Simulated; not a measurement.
# Sr2S2O2, PBE: a self-consistent calculation at fixed positions

Program: an electronic-structure code (development build), plane waves with its own PAW datasets. The cell is a known structure type with other elements put in, at an estimated volume. It was generated, and needn't be a real material.

## Input

Lengths are in Å, energies in eV and positions fractional. Keys for the starting density, mixing and convergence are left out.

```yaml
crystal:
  lattice:
    - [2.905323, 2.958845, 0.0]
    - [2.905323, -2.958845, 0.0]
    - [1.680882, 0.0, -6.836618]
  atoms:
    - { symbol: Sr, position: [0.30035, 0.30035, 0.78892] }
    - { symbol: Sr, position: [0.69965, 0.69965, 0.21108] }
    - { symbol: S, position: [0.86221, 0.86221, 0.61727] }
    - { symbol: S, position: [0.13779, 0.13779, 0.38273] }
    - { symbol: O, position: [0.2581, 0.7419, 0.0] }
    - { symbol: O, position: [0.7419, 0.2581, 0.0] }
kpoints:
  mp_grid: { grid: [5, 5, 3], shift: [0.0, 0.0, 0.5] }
magnetization:
  spin_polarized: false
scf:
  occupations: { method: fermi_dirac }
  lower_state_search: "off"
hamiltonian:
  pseudopotentials: { kind: paw }
  xc: pbe
basis:
  ecutwfc: 420
```

## Result

- Free energy: -10031.0901 eV per cell, -1671.8484 eV per atom (its zero depends on the PAW datasets)
- Energy extrapolated to zero smearing: -10030.9616 eV per cell
- Valence electrons: 44
- k-points at the start of the run: 24
- Spin: not polarised

Electrons near each atom are the smooth valence density's integral over a sphere (radii in Å: Sr 1.40, S 1.32, O 0.95). The spheres may overlap, only waves up to 11 Å⁻¹ are summed, and the values aren't ionic charges.

| Atom | Electrons |
|---|---|
| Sr 1 | 8.09 |
| Sr 2 | 8.09 |
| S 3 | 5.44 |
| S 4 | 5.44 |
| O 5 | 5.46 |
| O 6 | 5.46 |

Long-wave Fourier components of the smooth valence density, as its integral over the cell times exp(-iG·r), in electrons:

| h k l | d, Å | Re | Im |
|---|---|---|---|
| 0 0 1 | 6.837 | 8.10 | 0.00 |
| 0 1 0 | 4.084 | 0.59 | 0.00 |
| 1 0 0 | 4.084 | 0.59 | 0.00 |
| 0 1 1 | 3.808 | 2.44 | 0.00 |
| 1 0 1 | 3.808 | 2.44 | 0.00 |
| 0 0 2 | 3.418 | 0.83 | 0.00 |
| 0 1 -1 | 3.266 | -10.5 | 0.00 |
| 1 0 -1 | 3.266 | -10.5 | 0.00 |
| 1 -1 0 | 2.959 | 5.23 | 0.00 |
| 0 1 2 | 2.877 | 9.82 | 0.00 |
| 1 0 2 | 2.877 | 9.82 | 0.00 |
| 1 1 1 | 2.860 | -0.58 | 0.00 |
| 1 1 0 | 2.821 | 0.83 | 0.00 |
| 1 -1 1 | 2.715 | -9.46 | 0.00 |

This state isn't known to be the ground state.
